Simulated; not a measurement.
# La2Mg4, PBE: a self-consistent calculation at fixed positions

Program: an electronic-structure code (development build), plane waves with its own PAW datasets. The cell matches entry 2206344 of the Crystallography Open Database, at 0.970 times its volume per atom.

## Input

Lengths are in Å, energies in eV and positions fractional. Keys for the starting density, mixing and convergence are left out.

```yaml
crystal:
  lattice:
    - [0.0, 4.361169, 4.361169]
    - [4.361169, 0.0, 4.361169]
    - [4.361169, 4.361169, 0.0]
  atoms:
    - { symbol: La, position: [0.125, 0.125, 0.125] }
    - { symbol: La, position: [0.875, 0.875, 0.875] }
    - { symbol: Mg, position: [0.5, 0.5, 0.5] }
    - { symbol: Mg, position: [0.0, 0.5, 0.5] }
    - { symbol: Mg, position: [0.5, 0.5, 0.0] }
    - { symbol: Mg, position: [0.5, 0.0, 0.5] }
kpoints:
  mp_grid: { grid: [4, 4, 4], shift: [0.0, 0.0, 0.0] }
magnetization:
  spin_polarized: false
scf:
  occupations: { method: fermi_dirac, width: 0.0996 }
  lower_state_search: "off"
hamiltonian:
  pseudopotentials: { kind: paw }
  xc: pbe
basis:
  ecutwfc: 420
```

## Result

- Free energy: -20196.2016 eV per cell, -3366.0336 eV per atom (its zero depends on the PAW datasets)
- Energy extrapolated to zero smearing: -20196.0850 eV per cell
- Valence electrons: 62
- k-points at the start of the run: 8
- Spin: not polarised

Electrons near each atom are the smooth valence density's integral over a sphere (radii in Å: La 1.40, Mg 1.40). The spheres may overlap, only waves up to 11 Å⁻¹ are summed, and the values aren't ionic charges.

| Atom | Electrons |
|---|---|
| La 1 | 8.19 |
| La 2 | 8.19 |
| Mg 3 | 8.93 |
| Mg 4 | 8.93 |
| Mg 5 | 8.93 |
| Mg 6 | 8.93 |

Long-wave Fourier components of the smooth valence density, as its integral over the cell times exp(-iG·r), in electrons:

| h k l | d, Å | Re | Im |
|---|---|---|---|
| 0 0 1 | 5.036 | -6.80 | 0.00 |
| 0 1 0 | 5.036 | -6.80 | 0.00 |
| 1 0 0 | 5.036 | -6.80 | 0.00 |
| 1 1 1 | 5.036 | 6.80 | 0.00 |
| 0 1 -1 | 3.084 | 8.18 | 0.00 |
| 1 0 -1 | 3.084 | 8.18 | 0.00 |
| 1 1 2 | 3.084 | -8.18 | 0.00 |
| 1 2 1 | 3.084 | -8.18 | 0.00 |
| 1 -1 0 | 3.084 | 8.18 | 0.00 |
| 2 1 1 | 3.084 | -8.18 | 0.00 |
| 0 1 2 | 2.630 | -17.7 | 0.00 |
| 0 2 1 | 2.630 | -17.7 | 0.00 |
| 1 0 2 | 2.630 | -17.7 | 0.00 |
| 1 1 -1 | 2.630 | 17.7 | 0.00 |

This state isn't known to be the ground state.
